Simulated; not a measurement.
# AlAs4Rh6, a composed functional: a self-consistent calculation at fixed positions

Program: an electronic-structure code (development build), plane waves with its own PAW datasets. The cell is a known structure type with other elements put in, at an estimated volume. It was generated, and needn't be a real material.

## Input

Lengths are in Å, energies in eV and positions fractional. Keys for the starting density, mixing and convergence are left out.

```yaml
crystal:
  lattice:
    - [6.9004335, 0.0, 0.0]
    - [-3.45021675, 5.97595291, 0.0]
    - [0.0, 0.0, 3.65682757]
  atoms:
    - { symbol: Al, position: [0.0, 0.0, 0.0] }
    - { symbol: As, position: [0.8095, 0.1905, 0.5] }
    - { symbol: As, position: [0.381, 0.1905, 0.5] }
    - { symbol: As, position: [0.8095, 0.619, 0.5] }
    - { symbol: Rh, position: [0.5347, 0.4653, 0.0] }
    - { symbol: Rh, position: [0.9306, 0.4653, 0.0] }
    - { symbol: Rh, position: [0.5347, 0.0694, 0.0] }
    - { symbol: As, position: [0.3333, 0.6667, 0.0] }
    - { symbol: Rh, position: [0.2022, 0.7978, 0.5] }
    - { symbol: Rh, position: [0.5956, 0.7978, 0.5] }
    - { symbol: Rh, position: [0.2022, 0.4044, 0.5] }
kpoints:
  mp_grid: { grid: [3, 3, 5], shift: [0.0, 0.0, 0.0] }
magnetization:
  spin_polarized: false
scf:
  occupations: { method: fermi_dirac }
  lower_state_search: "off"
hamiltonian:
  pseudopotentials: { kind: paw }
  xc: { exchange: { rpw86: 0.66, rpbe: 0.34 }, correlation: pbe }
basis:
  ecutwfc: 420
```

## Result

- Free energy: -58669.9216 eV per cell, -5333.6292 eV per atom (its zero depends on the PAW datasets)
- Energy extrapolated to zero smearing: -58669.8264 eV per cell
- Valence electrons: 165
- k-points at the start of the run: 12
- Spin: not polarised

Electrons near each atom are the smooth valence density's integral over a sphere (radii in Å: Al 1.40, As 1.40, Rh 1.40). The spheres may overlap, only waves up to 11 Å⁻¹ are summed, and the values aren't ionic charges.

| Atom | Electrons |
|---|---|
| Al 1 | 1.85 |
| As 2 | 14.79 |
| As 3 | 14.79 |
| As 4 | 14.79 |
| Rh 5 | 16.79 |
| Rh 6 | 16.79 |
| Rh 7 | 16.79 |
| As 8 | 15.25 |
| Rh 9 | 16.83 |
| Rh 10 | 16.83 |
| Rh 11 | 16.83 |

Long-wave Fourier components of the smooth valence density, as its integral over the cell times exp(-iG·r), in electrons:

| h k l | d, Å | Re | Im |
|---|---|---|---|
| 0 1 0 | 5.976 | -23.9 | 3.13 |
| 1 0 0 | 5.976 | -23.9 | -3.13 |
| 1 -1 0 | 5.976 | -23.9 | 3.13 |
| 0 0 1 | 3.657 | -21.5 | 0.00 |
| 1 1 0 | 3.450 | -10.9 | 0.00 |
| 1 -2 0 | 3.450 | -10.9 | 0.01 |
| 2 -1 0 | 3.450 | -10.9 | 0.01 |
| 0 1 1 | 3.119 | -13.6 | -3.34 |
| 0 1 -1 | 3.119 | -13.6 | -3.34 |
| 1 0 1 | 3.119 | -13.6 | 3.34 |
| 1 0 -1 | 3.119 | -13.6 | 3.34 |
| 1 -1 1 | 3.119 | -13.6 | -3.35 |
| 1 -1 -1 | 3.119 | -13.6 | -3.35 |
| 0 2 0 | 2.988 | -6.01 | -9.25 |

This state isn't known to be the ground state.
